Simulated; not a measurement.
# Hf4Fe4O12, PBE +U: a self-consistent calculation at fixed positions

Program: an electronic-structure code (development build), plane waves with its own PAW datasets. The cell is a known structure type with other elements put in, at an estimated volume. It was generated, and needn't be a real material.

## Input

Lengths are in Å, energies in eV and positions fractional. Keys for the starting density, mixing and convergence are left out.

```yaml
crystal:
  lattice:
    - [5.26499103, 9.11922806, 0.0]
    - [-2.63249551, 4.55961403, 0.0]
    - [0.0, -3.03973931, 4.70638473]
  atoms:
    - { symbol: Hf, position: [0.10525, 0.2105, 0.6315] }
    - { symbol: Hf, position: [0.60525, 0.2105, 0.6315] }
    - { symbol: Hf, position: [0.35525, 0.7105, 0.1315] }
    - { symbol: Hf, position: [0.85525, 0.7105, 0.1315] }
    - { symbol: Fe, position: [0.0, 0.0, 0.0] }
    - { symbol: Fe, position: [0.5, 0.0, 0.0] }
    - { symbol: Fe, position: [0.25, 0.5, 0.5] }
    - { symbol: Fe, position: [0.75, 0.5, 0.5] }
    - { symbol: O, position: [0.06025, 0.3997, 0.3135] }
    - { symbol: O, position: [0.56025, 0.3997, 0.3135] }
    - { symbol: O, position: [0.39665, 0.1205, 0.3135] }
    - { symbol: O, position: [0.89665, 0.1205, 0.3135] }
    - { symbol: O, position: [0.19985, 0.7933, 0.3135] }
    - { symbol: O, position: [0.69985, 0.7933, 0.3135] }
    - { symbol: O, position: [0.14665, 0.8997, 0.8135] }
    - { symbol: O, position: [0.64665, 0.8997, 0.8135] }
    - { symbol: O, position: [0.44985, 0.6205, 0.8135] }
    - { symbol: O, position: [0.94985, 0.6205, 0.8135] }
    - { symbol: O, position: [0.31025, 0.2933, 0.8135] }
    - { symbol: O, position: [0.81025, 0.2933, 0.8135] }
kpoints:
  mp_grid: { grid: [2, 4, 4], shift: [0.5, 0.0, 0.5] }
magnetization:
  spin_polarized: true
scf:
  occupations: { method: fermi_dirac }
hamiltonian:
  pseudopotentials: { kind: paw }
  xc: pbe
  hubbard:
    projectors: all-electron-ortho-atomic
    sites: [{ species: Fe, l: d, u: 2.33, j: 0.89 }]
basis:
  ecutwfc: 420
```

## Result

- Free energy: -87631.2822 eV per cell, -4381.5641 eV per atom (its zero depends on the PAW datasets)
- Energy extrapolated to zero smearing: -87631.2729 eV per cell
- Valence electrons: 240
- k-points at the start of the run: 16
- Spin: collinear

Electrons near each atom are the smooth valence density's integral over a sphere (radii in Å: Hf 1.40, Fe 1.40, O 0.95). The spheres may overlap, only waves up to 11 Å⁻¹ are summed, and the values aren't ionic charges. The spin moments are the program's own, from other spheres that don't overlap.

| Atom | Electrons | Spin moment, μB |
|---|---|---|
| Hf 1 | 24.23 | 0.01 |
| Hf 2 | 24.23 | 0.01 |
| Hf 3 | 24.23 | -0.01 |
| Hf 4 | 24.23 | -0.01 |
| Fe 5 | 15.88 | 3.17 |
| Fe 6 | 15.88 | 3.17 |
| Fe 7 | 15.88 | -3.17 |
| Fe 8 | 15.88 | -3.17 |
| O 9 | 5.78 | -0.02 |
| O 10 | 5.78 | -0.02 |
| O 11 | 5.78 | -0.02 |
| O 12 | 5.78 | -0.02 |
| O 13 | 5.78 | -0.02 |
| O 14 | 5.78 | -0.02 |
| O 15 | 5.78 | 0.02 |
| O 16 | 5.78 | 0.02 |
| O 17 | 5.78 | 0.02 |
| O 18 | 5.78 | 0.02 |
| O 19 | 5.77 | 0.02 |
| O 20 | 5.77 | 0.02 |

Long-wave Fourier components of the smooth valence density, as its integral over the cell times exp(-iG·r), in electrons:

| h k l | d, Å | Re | Im |
|---|---|---|---|
| 2 1 0 | 3.830 | -14.3 | -43.6 |
| 2 0 -1 | 3.830 | -14.3 | 43.6 |
| 0 1 -1 | 3.830 | -14.3 | 43.6 |
| 2 0 1 | 2.791 | 73.2 | 54.5 |
| 0 1 1 | 2.791 | 73.2 | 54.5 |
| 2 1 -2 | 2.791 | 73.2 | -54.5 |
| 2 -1 0 | 2.632 | 81.9 | 0.00 |
| 4 1 -1 | 2.632 | 81.9 | 0.00 |
| 2 2 -1 | 2.632 | 81.9 | 0.00 |
| 0 0 2 | 2.353 | 2.72 | -25.8 |
| 4 1 0 | 2.297 | -33.3 | 14.0 |
| 2 2 0 | 2.297 | 33.3 | -14.0 |
| 2 -1 1 | 2.297 | 33.3 | -14.0 |
| 2 -1 -1 | 2.297 | -33.3 | -14.0 |

This state isn't known to be the ground state.
